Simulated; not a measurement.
# Zr11B4, PBE: a self-consistent calculation at fixed positions

Program: an electronic-structure code (development build), plane waves with its own PAW datasets. The cell is a crystal's, with a point defect. It was generated, and needn't be a real material.

## Input

Lengths are in Å, energies in eV and positions fractional. Keys for the starting density, mixing and convergence are left out.

```yaml
crystal:
  lattice:
    - [6.047586, 0.05794, -0.050354]
    - [0.080217, 8.097134, -0.081318]
    - [-0.04465, -0.052082, 5.332189]
  atoms:
    - { symbol: Zr, position: [0.063396, 0.244352, 0.898038] }
    - { symbol: Zr, position: [0.463769, 0.744114, 0.339074] }
    - { symbol: Zr, position: [0.957594, 0.755627, 0.129853] }
    - { symbol: B, position: [0.894832, 0.26274, 0.436682] }
    - { symbol: B, position: [0.61454, 0.752875, 0.949941] }
    - { symbol: B, position: [0.372497, 0.243451, 0.082906] }
    - { symbol: B, position: [0.143573, 0.756406, 0.577605] }
    - { symbol: Zr, position: [0.196641, 0.061241, 0.359158] }
    - { symbol: Zr, position: [0.315311, 0.928385, 0.838214] }
    - { symbol: Zr, position: [0.711112, 0.431475, 0.161648] }
    - { symbol: Zr, position: [0.817278, 0.571765, 0.656589] }
    - { symbol: Zr, position: [0.841718, 0.912408, 0.668671] }
    - { symbol: Zr, position: [0.657832, 0.088556, 0.186953] }
    - { symbol: Zr, position: [0.295144, 0.548053, 0.794401] }
    - { symbol: Zr, position: [0.16544, 0.440788, 0.326981] }
kpoints:
  mp_grid: { grid: [3, 3, 4], shift: [0.5, 0.5, 0.5] }
magnetization:
  spin_polarized: false
scf:
  occupations: { method: fermi_dirac }
  lower_state_search: "off"
hamiltonian:
  pseudopotentials: { kind: paw }
  xc: pbe
basis:
  ecutwfc: 420
```

## Result

- Free energy: -46642.1911 eV per cell, -3109.4794 eV per atom (its zero depends on the PAW datasets)
- Energy extrapolated to zero smearing: -46641.9359 eV per cell
- Valence electrons: 144
- k-points at the start of the run: 18
- Spin: not polarised

Electrons near each atom are the smooth valence density's integral over a sphere (radii in Å: Zr 1.40, B 1.15). The spheres may overlap, only waves up to 11 Å⁻¹ are summed, and the values aren't ionic charges.

| Atom | Electrons |
|---|---|
| Zr 1 | 10.43 |
| Zr 2 | 10.34 |
| Zr 3 | 10.33 |
| B 4 | 2.84 |
| B 5 | 2.98 |
| B 6 | 3.10 |
| B 7 | 3.15 |
| Zr 8 | 10.33 |
| Zr 9 | 10.43 |
| Zr 10 | 10.38 |
| Zr 11 | 10.36 |
| Zr 12 | 10.38 |
| Zr 13 | 10.33 |
| Zr 14 | 10.33 |
| Zr 15 | 10.48 |

Long-wave Fourier components of the smooth valence density, as its integral over the cell times exp(-iG·r), in electrons:

| h k l | d, Å | Re | Im |
|---|---|---|---|
| 0 1 0 | 8.095 | -1.38 | 10.8 |
| 1 0 0 | 6.046 | 12.1 | -5.34 |
| 0 0 1 | 5.331 | 4.95 | -8.73 |
| 1 1 0 | 4.889 | -6.53 | -8.79 |
| 1 -1 0 | 4.800 | 0.55 | 3.64 |
| 0 1 -1 | 4.493 | 10.9 | -6.82 |
| 0 1 1 | 4.413 | -9.31 | -7.07 |
| 0 2 0 | 4.047 | 8.00 | 1.17 |
| 1 0 -1 | 4.032 | -7.00 | -5.84 |
| 1 0 1 | 3.966 | 1.90 | 8.57 |
| 1 1 -1 | 3.649 | -0.77 | 2.44 |
| 1 -1 -1 | 3.570 | 1.00 | -10.0 |
| 1 -1 1 | 3.564 | -6.14 | 2.86 |
| 1 1 1 | 3.559 | 1.71 | 2.43 |

This state isn't known to be the ground state.
